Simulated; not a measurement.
# La4In2Ge4, r2SCAN: a self-consistent calculation at fixed positions

Program: an electronic-structure code (development build), plane waves with its own PAW datasets. The cell is a known structure type with other elements put in, at an estimated volume. It was generated, and needn't be a real material.

## Input

Lengths are in Å, energies in eV and positions fractional. Keys for the starting density, mixing and convergence are left out.

```yaml
crystal:
  lattice:
    - [7.574246, 0.0, 0.0]
    - [0.0, 7.574246, 0.0]
    - [0.0, 0.0, 4.328348]
  atoms:
    - { symbol: La, position: [0.17813, 0.67813, 0.5] }
    - { symbol: La, position: [0.32187, 0.17813, 0.5] }
    - { symbol: La, position: [0.82187, 0.32187, 0.5] }
    - { symbol: La, position: [0.67813, 0.82187, 0.5] }
    - { symbol: In, position: [0.0, 0.0, 0.0] }
    - { symbol: In, position: [0.5, 0.5, 0.0] }
    - { symbol: Ge, position: [0.37847, 0.87847, 0.0] }
    - { symbol: Ge, position: [0.12153, 0.37847, 0.0] }
    - { symbol: Ge, position: [0.62153, 0.12153, 0.0] }
    - { symbol: Ge, position: [0.87847, 0.62153, 0.0] }
kpoints:
  mp_grid: { grid: [3, 3, 4], shift: [0.5, 0.5, 0.0] }
magnetization:
  spin_polarized: false
scf:
  occupations: { method: cold, width: 0.0543 }
  lower_state_search: "off"
hamiltonian:
  pseudopotentials: { kind: paw }
  xc: r2scan
basis:
  ecutwfc: 500
```

## Result

- Free energy: -53502.2909 eV per cell, -5350.2291 eV per atom (its zero depends on the PAW datasets)
- Energy extrapolated to zero smearing: -53502.2909 eV per cell
- Valence electrons: 126
- k-points at the start of the run: 9
- Spin: not polarised

Electrons near each atom are the smooth valence density's integral over a sphere (radii in Å: La 1.40, In 1.40, Ge 1.40). The spheres may overlap, only waves up to 11 Å⁻¹ are summed, and the values aren't ionic charges.

| Atom | Electrons |
|---|---|
| La 1 | 8.26 |
| La 2 | 8.26 |
| La 3 | 8.26 |
| La 4 | 8.26 |
| In 5 | 11.48 |
| In 6 | 11.48 |
| Ge 7 | 13.11 |
| Ge 8 | 13.11 |
| Ge 9 | 13.11 |
| Ge 10 | 13.11 |

Long-wave Fourier components of the smooth valence density, as its integral over the cell times exp(-iG·r), in electrons:

| h k l | d, Å | Re | Im |
|---|---|---|---|
| 1 1 0 | 5.356 | -10.1 | 0.00 |
| 1 -1 0 | 5.356 | -10.1 | 0.00 |
| 0 0 1 | 4.328 | 39.7 | 0.00 |
| 0 2 0 | 3.787 | 6.21 | 0.00 |
| 2 0 0 | 3.787 | 6.21 | 0.00 |
| 1 2 0 | 3.387 | 15.3 | 0.00 |
| 1 -2 0 | 3.387 | -15.3 | 0.00 |
| 2 1 0 | 3.387 | -15.3 | 0.00 |
| 2 -1 0 | 3.387 | 15.3 | 0.00 |
| 1 1 1 | 3.366 | -1.31 | 0.00 |
| 1 1 -1 | 3.366 | -1.31 | 0.00 |
| 1 -1 1 | 3.366 | -1.31 | 0.00 |
| 1 -1 -1 | 3.366 | -1.31 | 0.00 |
| 0 2 1 | 2.850 | 24.9 | 0.00 |

This state isn't known to be the ground state.
